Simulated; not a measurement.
# SrFeSe2, HSE06: a self-consistent calculation at fixed positions

Program: an electronic-structure code (development build), plane waves with its own PAW datasets. The cell is a known structure type with other elements put in, then strained and with its atoms displaced. It was generated, and needn't be a real material.

## Input

Lengths are in Å, energies in eV and positions fractional. Keys for the starting density, mixing and convergence are left out.

```yaml
crystal:
  lattice:
    - [4.670333, -0.073061, 0.044663]
    - [-0.073061, 4.585818, 0.034369]
    - [0.038886, 0.029923, 4.077232]
  atoms:
    - { symbol: Sr, position: [0.504012, 0.508844, 0.512841] }
    - { symbol: Fe, position: [0.96202, 0.94869, 0.96412], spin: 4.0 }
    - { symbol: Se, position: [0.50158, 0.971487, 0.973768] }
    - { symbol: Se, position: [0.003885, 0.535975, 0.034538] }
kpoints:
  mp_grid: { grid: [2, 2, 3], shift: [0, 0, 0] }
magnetization:
  spin_polarized: true
scf:
  occupations: { method: fermi_dirac }
hamiltonian:
  pseudopotentials: { kind: paw }
  xc: hse06
basis:
  ecutwfc: 420
```

## Result

The hybrid ran on the mesh above. Its free energy and density were then corrected to a 4×4×5 mesh, by adding the change that a PBE run showed between the two meshes.

- Free energy: -18969.0100 eV per cell, -4742.2525 eV per atom (its zero depends on the PAW datasets)
- Valence electrons: 58
- k-points at the start of the run: 8
- Spin: collinear
- Total spin moment of the cell: about 3.0 μB

Electrons near each atom are the smooth valence density's integral over a sphere (radii in Å: Sr 1.40, Fe 1.40, Se 1.40). The spheres may overlap, only waves up to 11 Å⁻¹ are summed, and the values aren't ionic charges. The spin moments are the program's own, from other spheres that don't overlap.

| Atom | Electrons | Spin moment, μB |
|---|---|---|
| Sr 1 | 8.11 | 0.04 |
| Fe 2 | 16.26 | 2.86 |
| Se 3 | 15.44 | 0.06 |
| Se 4 | 15.78 | 0.06 |

Long-wave Fourier components of the smooth valence density, as its integral over the cell times exp(-iG·r), in electrons:

| h k l | d, Å | Re | Im |
|---|---|---|---|
| 1 0 0 | 4.668 | 6.35 | 3.25 |
| 0 1 0 | 4.584 | 6.20 | 10.2 |
| 0 0 1 | 4.076 | 31.7 | 2.75 |
| 1 -1 0 | 3.324 | -5.73 | -1.03 |
| 1 1 0 | 3.220 | -7.40 | 6.94 |
| 1 0 1 | 3.100 | 14.9 | 0.25 |
| 0 1 1 | 3.069 | 14.8 | 13.9 |
| 1 0 -1 | 3.041 | 16.0 | 4.52 |
| 0 1 -1 | 3.023 | 16.0 | 1.51 |
| 1 -1 1 | 2.579 | -13.1 | 1.99 |
| 1 -1 -1 | 2.572 | -12.0 | -4.16 |
| 1 1 1 | 2.557 | -14.4 | 9.13 |
| 1 1 -1 | 2.498 | -13.1 | 3.73 |
| 2 0 0 | 2.334 | 29.9 | 3.70 |

This state isn't known to be the ground state.
